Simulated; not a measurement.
# Na2Ce2Ge2, r2SCAN: a self-consistent calculation at fixed positions

Program: an electronic-structure code (development build), plane waves with its own PAW datasets. The cell is a known structure type with other elements put in, then strained and with its atoms displaced. It was generated, and needn't be a real material.

## Input

Lengths are in Å, energies in eV and positions fractional. Keys for the starting density, mixing and convergence are left out.

```yaml
crystal:
  lattice:
    - [2.366701, 4.078094, -0.012492]
    - [-2.332381, 4.058279, 0.007447]
    - [-0.034219, -0.004998, 7.844247]
  atoms:
    - { symbol: Na, position: [0.277482, 0.405945, 0.244513] }
    - { symbol: Na, position: [0.590407, 0.645691, 0.742981] }
    - { symbol: Ce, position: [0.031075, 0.00415, 0.973885] }
    - { symbol: Ce, position: [0.948601, 0.968275, 0.482172] }
    - { symbol: Ge, position: [0.304513, 0.358797, 0.726454] }
    - { symbol: Ge, position: [0.666518, 0.598312, 0.28803] }
kpoints:
  mp_grid: { grid: [5, 5, 3], shift: [0.0, 0.0, 0.5] }
magnetization:
  spin_polarized: false
scf:
  occupations: { method: fermi_dirac }
  lower_state_search: standard
hamiltonian:
  pseudopotentials: { kind: paw }
  xc: r2scan
basis:
  ecutwfc: 500
```

## Result

- Free energy: -24762.6744 eV per cell, -4127.1124 eV per atom (its zero depends on the PAW datasets)
- Energy extrapolated to zero smearing: -24762.4246 eV per cell
- Valence electrons: 70
- k-points at the start of the run: 38
- Spin: not polarised

Electrons near each atom are the smooth valence density's integral over a sphere (radii in Å: Na 1.40, Ce 1.40, Ge 1.40). The spheres may overlap, only waves up to 11 Å⁻¹ are summed, and the values aren't ionic charges.

| Atom | Electrons |
|---|---|
| Na 1 | 8.63 |
| Na 2 | 8.61 |
| Ce 3 | 9.23 |
| Ce 4 | 9.29 |
| Ge 5 | 13.01 |
| Ge 6 | 13.03 |

Long-wave Fourier components of the smooth valence density, as its integral over the cell times exp(-iG·r), in electrons:

| h k l | d, Å | Re | Im |
|---|---|---|---|
| 0 0 1 | 7.844 | -5.27 | 0.75 |
| 1 0 0 | 4.084 | -3.85 | -3.33 |
| 1 1 0 | 4.068 | 3.26 | -0.29 |
| 0 1 0 | 4.054 | -13.7 | 0.68 |
| 0 0 2 | 3.922 | -22.8 | 4.32 |
| 1 0 -1 | 3.634 | -6.61 | -1.38 |
| 1 1 -1 | 3.613 | 6.97 | -1.84 |
| 0 1 1 | 3.612 | 8.02 | 1.75 |
| 1 0 1 | 3.611 | 10.9 | -6.89 |
| 1 1 1 | 3.610 | -3.94 | -3.17 |
| 0 1 -1 | 3.592 | -1.73 | -5.63 |
| 1 0 -2 | 2.840 | 27.7 | 3.12 |
| 0 1 2 | 2.829 | 24.8 | 2.43 |
| 1 1 -2 | 2.825 | 8.34 | -0.87 |

This state isn't known to be the ground state.
